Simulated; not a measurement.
# SnVFe2, LDA: a self-consistent calculation at fixed positions

Program: an electronic-structure code (development build), plane waves with its own PAW datasets. The cell is strained, with displaced atoms. It was generated, and needn't be a real material.

## Input

Lengths are in Å, energies in eV and positions fractional. Keys for the starting density, mixing and convergence are left out.

```yaml
crystal:
  lattice:
    - [0.01715, 2.979617, 3.035945]
    - [3.013365, 0.035374, 3.017721]
    - [3.058021, 3.006049, -0.009283]
  atoms:
    - { symbol: Sn, position: [0.910628, 0.99196, 0.132963] }
    - { symbol: V, position: [0.460392, 0.454129, 0.508143] }
    - { symbol: Fe, position: [0.278686, 0.245542, 0.216565] }
    - { symbol: Fe, position: [0.683513, 0.726957, 0.812522] }
kpoints:
  mp_grid: { grid: [5, 5, 5], shift: [0.0, 0.0, 0.0] }
magnetization:
  spin_polarized: false
scf:
  occupations: { method: fermi_dirac }
  lower_state_search: "off"
hamiltonian:
  pseudopotentials: { kind: paw }
  xc: lda
basis:
  ecutwfc: 420
```

## Result

- Free energy: -17578.6584 eV per cell, -4394.6646 eV per atom (its zero depends on the PAW datasets)
- Energy extrapolated to zero smearing: -17578.5770 eV per cell
- Valence electrons: 59
- k-points at the start of the run: 63
- Spin: not polarised

Electrons near each atom are the smooth valence density's integral over a sphere (radii in Å: Sn 1.40, V 1.40, Fe 1.40). The spheres may overlap, only waves up to 11 Å⁻¹ are summed, and the values aren't ionic charges.

| Atom | Electrons |
|---|---|
| Sn 1 | 12.92 |
| V 2 | 12.46 |
| Fe 3 | 16.21 |
| Fe 4 | 16.07 |

Long-wave Fourier components of the smooth valence density, as the integral over the cell of the density times exp(-iG·r), in electrons:

| h k l | d, Å | Re | Im |
|---|---|---|---|
| 0 0 1 | 3.507 | 4.36 | -7.08 |
| 1 1 1 | 3.494 | 2.24 | -6.21 |
| 1 0 0 | 3.466 | -8.48 | 1.75 |
| 0 1 0 | 3.439 | -1.10 | -2.29 |
| 1 1 0 | 3.031 | -7.26 | 4.70 |
| 0 1 1 | 3.026 | -8.49 | -3.74 |
| 1 0 1 | 2.975 | -6.97 | -1.16 |
| 1 0 -1 | 2.152 | 21.3 | 10.5 |
| 1 1 2 | 2.144 | 25.6 | -2.00 |
| 1 2 1 | 2.132 | 27.2 | 6.79 |
| 2 1 1 | 2.127 | 26.0 | 9.78 |
| 0 1 -1 | 2.120 | 25.5 | 9.26 |
| 1 -1 0 | 2.100 | 27.8 | 3.00 |
| 0 1 2 | 1.837 | -13.1 | -4.79 |

This state isn't known to be the ground state. Spin polarisation was switched off, and a magnetic state may lie much lower.
